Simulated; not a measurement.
# Lu2Zn2, ωPBEh: a self-consistent calculation at fixed positions

Program: an electronic-structure code (development build), plane waves with its own PAW datasets. The cell is strained, with displaced atoms. It was generated, and needn't be a real material.

## Input

Lengths are in Å, energies in eV and positions fractional. Keys for the starting density, mixing and convergence are left out.

```yaml
crystal:
  lattice:
    - [3.492512, 0.001107, -3.48902]
    - [-0.001019, 3.481221, -0.002126]
    - [3.485769, -0.003145, 3.482277]
  atoms:
    - { symbol: Lu, position: [0.005317, 0.048922, 0.995428] }
    - { symbol: Lu, position: [0.505923, 0.996636, 0.494573] }
    - { symbol: Zn, position: [0.968589, 0.548031, 0.501947] }
    - { symbol: Zn, position: [0.52792, 0.52554, 0.970172] }
kpoints:
  mp_grid: { grid: [2, 3, 2], shift: [0, 0, 0] }
magnetization:
  spin_polarized: false
scf:
  occupations: { method: fermi_dirac }
hamiltonian:
  pseudopotentials: { kind: paw }
  xc: wpbeh
basis:
  ecutwfc: 420
```

## Result

The hybrid ran on the mesh above. Its free energy and density were then corrected to a 4×5×4 mesh, by adding the change that a PBE run showed between the two meshes.

- Free energy: -36085.6791 eV per cell, -9021.4198 eV per atom (its zero depends on the PAW datasets)
- Valence electrons: 74
- k-points at the start of the run: 8
- Spin: not polarised

Electrons near each atom are the smooth valence density's integral over a sphere (radii in Å: Lu 1.40, Zn 1.40). The spheres may overlap, only waves up to 11 Å⁻¹ are summed, and the values aren't ionic charges.

| Atom | Electrons |
|---|---|
| Lu 1 | 22.79 |
| Lu 2 | 22.81 |
| Zn 3 | 11.34 |
| Zn 4 | 11.33 |

Long-wave Fourier components of the smooth valence density, as its integral over the cell times exp(-iG·r), in electrons:

| h k l | d, Å | Re | Im |
|---|---|---|---|
| 1 0 0 | 4.937 | -0.04 | 3.96 |
| 0 0 1 | 4.927 | -0.18 | 1.97 |
| 1 0 1 | 3.489 | 18.9 | -1.96 |
| 1 0 -1 | 3.486 | 19.4 | -1.12 |
| 0 1 0 | 3.481 | 18.4 | -1.02 |
| 1 1 0 | 2.846 | -1.36 | -7.10 |
| 0 1 -1 | 2.845 | -0.78 | -4.81 |
| 1 -1 0 | 2.844 | 0.42 | 1.41 |
| 0 1 1 | 2.841 | -1.01 | -8.22 |
| 2 0 0 | 2.468 | 43.9 | -1.81 |
| 1 -1 1 | 2.465 | 43.3 | 8.90 |
| 1 1 -1 | 2.465 | 42.9 | -10.6 |
| 1 1 1 | 2.464 | 44.1 | -6.31 |
| 0 0 2 | 2.464 | 44.4 | 4.45 |

This state isn't known to be the ground state.
